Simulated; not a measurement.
# Br2F8Rb2, r2SCAN: a self-consistent calculation at fixed positions

Program: an electronic-structure code (development build), plane waves with its own PAW datasets. The cell matches entry 1541190 of the Crystallography Open Database, at 1.040 times its volume per atom.

## Input

Lengths are in Å, energies in eV and positions fractional. Keys for the starting density, mixing and convergence are left out.

```yaml
crystal:
  lattice:
    - [0.0, 6.434002, 0.0]
    - [6.434002, 0.0, 0.0]
    - [3.217001, 3.217001, -5.819575]
  atoms:
    - { symbol: Br, position: [0.5, 0.0, 0.0] }
    - { symbol: Br, position: [0.0, 0.5, 0.0] }
    - { symbol: F, position: [0.7652, 0.2652, 0.7676] }
    - { symbol: F, position: [0.2652, 0.4672, 0.7676] }
    - { symbol: F, position: [0.4672, 0.9672, 0.7676] }
    - { symbol: F, position: [0.9672, 0.7652, 0.7676] }
    - { symbol: F, position: [0.7348, 0.5328, 0.2324] }
    - { symbol: F, position: [0.2348, 0.7348, 0.2324] }
    - { symbol: F, position: [0.0328, 0.2348, 0.2324] }
    - { symbol: F, position: [0.5328, 0.0328, 0.2324] }
    - { symbol: Rb, position: [0.0, 0.0, 0.0] }
    - { symbol: Rb, position: [0.5, 0.5, 0.0] }
kpoints:
  mp_grid: { grid: [3, 3, 3], shift: [0.0, 0.0, 0.0] }
magnetization:
  spin_polarized: false
scf:
  occupations: { method: fermi_dirac, width: 0.0427 }
  lower_state_search: "off"
hamiltonian:
  pseudopotentials: { kind: paw }
  xc: r2scan
basis:
  ecutwfc: 500
```

## Result

- Free energy: -18615.6400 eV per cell, -1551.3033 eV per atom (its zero depends on the PAW datasets)
- Energy extrapolated to zero smearing: -18615.6400 eV per cell
- Valence electrons: 88
- k-points at the start of the run: 6
- Spin: not polarised

Electrons near each atom are the smooth valence density's integral over a sphere (radii in Å: Br 1.40, F 0.96, Rb 1.40). The spheres may overlap, only waves up to 11 Å⁻¹ are summed, and the values aren't ionic charges.

| Atom | Electrons |
|---|---|
| Br 1 | 6.63 |
| Br 2 | 6.63 |
| F 3 | 6.68 |
| F 4 | 6.68 |
| F 5 | 6.68 |
| F 6 | 6.68 |
| F 7 | 6.68 |
| F 8 | 6.68 |
| F 9 | 6.68 |
| F 10 | 6.68 |
| Rb 11 | 7.52 |
| Rb 12 | 7.52 |

Long-wave Fourier components of the smooth valence density, as its integral over the cell times exp(-iG·r), in electrons:

| h k l | d, Å | Re | Im |
|---|---|---|---|
| 0 0 1 | 5.820 | 30.0 | 0.00 |
| 1 1 1 | 4.550 | -14.3 | 0.00 |
| 1 -1 0 | 4.550 | -14.3 | 0.00 |
| 1 1 0 | 3.584 | 1.70 | 0.00 |
| 1 1 2 | 3.584 | 1.70 | 0.00 |
| 1 -1 1 | 3.584 | 1.70 | 0.00 |
| 1 -1 -1 | 3.584 | 1.70 | 0.00 |
| 0 2 1 | 3.217 | 1.28 | 0.00 |
| 2 0 1 | 3.217 | 1.28 | 0.00 |
| 0 0 2 | 2.910 | -28.6 | 0.00 |
| 0 2 0 | 2.816 | 10.6 | 0.00 |
| 0 2 2 | 2.816 | 10.6 | 0.00 |
| 2 0 0 | 2.816 | 10.6 | 0.00 |
| 2 0 2 | 2.816 | 10.6 | 0.00 |

This state isn't known to be the ground state.
